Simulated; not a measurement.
# Cu2O, B3LYP: a self-consistent calculation at fixed positions

Program: an electronic-structure code (development build), plane waves with its own PAW datasets. The cell is a crystal's, with a point defect. It was generated, and needn't be a real material.

## Input

Lengths are in Å, energies in eV and positions fractional. Keys for the starting density, mixing and convergence are left out.

```yaml
crystal:
  lattice:
    - [0.005672, 2.914466, 0.005637]
    - [2.788499, -1.451795, 0.006188]
    - [1.48228, -0.008232, -5.725604]
  atoms:
    - { symbol: Cu, position: [0.481317, 0.0094, 0.53645], spin: 1.0 }
    - { symbol: Cu, position: [0.968204, 0.914983, 0.993758], spin: -1.0 }
    - { symbol: O, position: [0.395594, 0.026262, 0.160918], spin: 0.0 }
kpoints:
  mp_grid: { grid: [4, 4, 2], shift: [0, 0, 0] }
magnetization:
  spin_polarized: true
scf:
  occupations: { method: fermi_dirac }
hamiltonian:
  pseudopotentials: { kind: paw }
  xc: b3lyp
basis:
  ecutwfc: 420
```

## Result

The hybrid ran on the mesh above. Its free energy and density were then corrected to a 7×7×3 mesh, by adding the change that a BLYP run showed between the two meshes.

- Free energy: -13829.5756 eV per cell, -4609.8585 eV per atom (its zero depends on the PAW datasets)
- Valence electrons: 44
- k-points at the start of the run: 20
- Spin: collinear
- Total spin moment of the cell: about -0.1 μB

Electrons near each atom are the smooth valence density's integral over a sphere (radii in Å: Cu 1.40, O 0.95). The spheres may overlap, only waves up to 11 Å⁻¹ are summed, and the values aren't ionic charges. The spin moments are the program's own, from other spheres that don't overlap.

| Atom | Electrons | Spin moment, μB |
|---|---|---|
| Cu 1 | 18.06 | -0.01 |
| Cu 2 | 19.56 | 0.01 |
| O 3 | 5.80 | -0.04 |

Long-wave Fourier components of the smooth valence density, as its integral over the cell times exp(-iG·r), in electrons:

| h k l | d, Å | Re | Im |
|---|---|---|---|
| 0 0 1 | 5.730 | 3.37 | -0.11 |
| 0 0 2 | 2.865 | 25.0 | -9.18 |
| 0 1 1 | 2.719 | -0.14 | 7.63 |
| 0 1 0 | 2.704 | 29.8 | 5.50 |
| 1 0 0 | 2.571 | -3.40 | -1.43 |
| 1 -1 0 | 2.561 | -3.35 | -9.69 |
| 1 0 1 | 2.453 | 22.3 | 2.94 |
| 1 -1 -1 | 2.450 | 25.2 | -3.27 |
| 0 1 2 | 2.267 | 19.1 | -1.91 |
| 1 0 -1 | 2.252 | 24.3 | 2.73 |
| 0 1 -1 | 2.241 | 0.82 | 6.23 |
| 1 -1 1 | 2.239 | 20.9 | -3.64 |
| 1 -1 -2 | 2.035 | 4.12 | -12.5 |
| 1 0 2 | 2.032 | -0.40 | 10.1 |

This state isn't known to be the ground state.
